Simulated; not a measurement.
# Ru2W2N8, r2SCAN: a self-consistent calculation at fixed positions

Program: an electronic-structure code (development build), plane waves with its own PAW datasets. The cell is a known structure type with other elements put in, at an estimated volume. It was generated, and needn't be a real material.

## Input

Lengths are in Å, energies in eV and positions fractional. Keys for the starting density, mixing and convergence are left out.

```yaml
crystal:
  lattice:
    - [4.77813327, 0.0, 0.0]
    - [0.0, 5.78403412, 0.0]
    - [-0.0815493, 0.0, 5.02385873]
  atoms:
    - { symbol: Ru, position: [0.5, 0.675, 0.25] }
    - { symbol: Ru, position: [0.5, 0.325, 0.75] }
    - { symbol: W, position: [0.0, 0.1818, 0.25] }
    - { symbol: W, position: [0.0, 0.8182, 0.75] }
    - { symbol: "N", position: [0.22, 0.106, 0.935] }
    - { symbol: "N", position: [0.78, 0.106, 0.565] }
    - { symbol: "N", position: [0.78, 0.894, 0.065] }
    - { symbol: "N", position: [0.22, 0.894, 0.435] }
    - { symbol: "N", position: [0.255, 0.377, 0.401] }
    - { symbol: "N", position: [0.745, 0.377, 0.099] }
    - { symbol: "N", position: [0.745, 0.623, 0.599] }
    - { symbol: "N", position: [0.255, 0.623, 0.901] }
kpoints:
  mp_grid: { grid: [4, 3, 4], shift: [0.5, 0.0, 0.0] }
magnetization:
  spin_polarized: false
scf:
  occupations: { method: fermi_dirac, width: 0.0256 }
  lower_state_search: "off"
hamiltonian:
  pseudopotentials: { kind: paw }
  xc: r2scan
basis:
  ecutwfc: 500
```

## Result

- Free energy: -35647.5512 eV per cell, -2970.6293 eV per atom (its zero depends on the PAW datasets)
- Energy extrapolated to zero smearing: -35647.5417 eV per cell
- Valence electrons: 100
- k-points at the start of the run: 16
- Spin: not polarised

Electrons near each atom are the smooth valence density's integral over a sphere (radii in Å: Ru 1.40, W 1.40, N 1.02). The spheres may overlap, only waves up to 11 Å⁻¹ are summed, and the values aren't ionic charges.

| Atom | Electrons |
|---|---|
| Ru 1 | 15.09 |
| Ru 2 | 15.09 |
| W 3 | 13.58 |
| W 4 | 13.58 |
| N 5 | 4.87 |
| N 6 | 4.87 |
| N 7 | 4.87 |
| N 8 | 4.87 |
| N 9 | 4.96 |
| N 10 | 4.96 |
| N 11 | 4.96 |
| N 12 | 4.96 |

Long-wave Fourier components of the smooth valence density, as its integral over the cell times exp(-iG·r), in electrons:

| h k l | d, Å | Re | Im |
|---|---|---|---|
| 0 1 0 | 5.784 | -1.65 | 0.00 |
| 1 0 0 | 4.777 | -1.90 | 0.00 |
| 0 1 1 | 3.793 | 1.20 | 0.00 |
| 0 1 -1 | 3.793 | -1.20 | 0.00 |
| 1 1 0 | 3.683 | 19.8 | 0.00 |
| 1 -1 0 | 3.683 | 19.8 | 0.00 |
| 1 1 -1 | 2.988 | 29.2 | 0.00 |
| 1 -1 -1 | 2.988 | -29.2 | 0.00 |
| 1 1 1 | 2.953 | -28.5 | 0.00 |
| 1 -1 1 | 2.953 | 28.5 | 0.00 |
| 0 2 0 | 2.892 | -16.6 | 0.00 |
| 0 0 2 | 2.512 | -16.0 | 0.00 |
| 0 2 1 | 2.506 | -10.5 | 0.00 |
| 0 2 -1 | 2.506 | 10.5 | 0.00 |

This state isn't known to be the ground state.
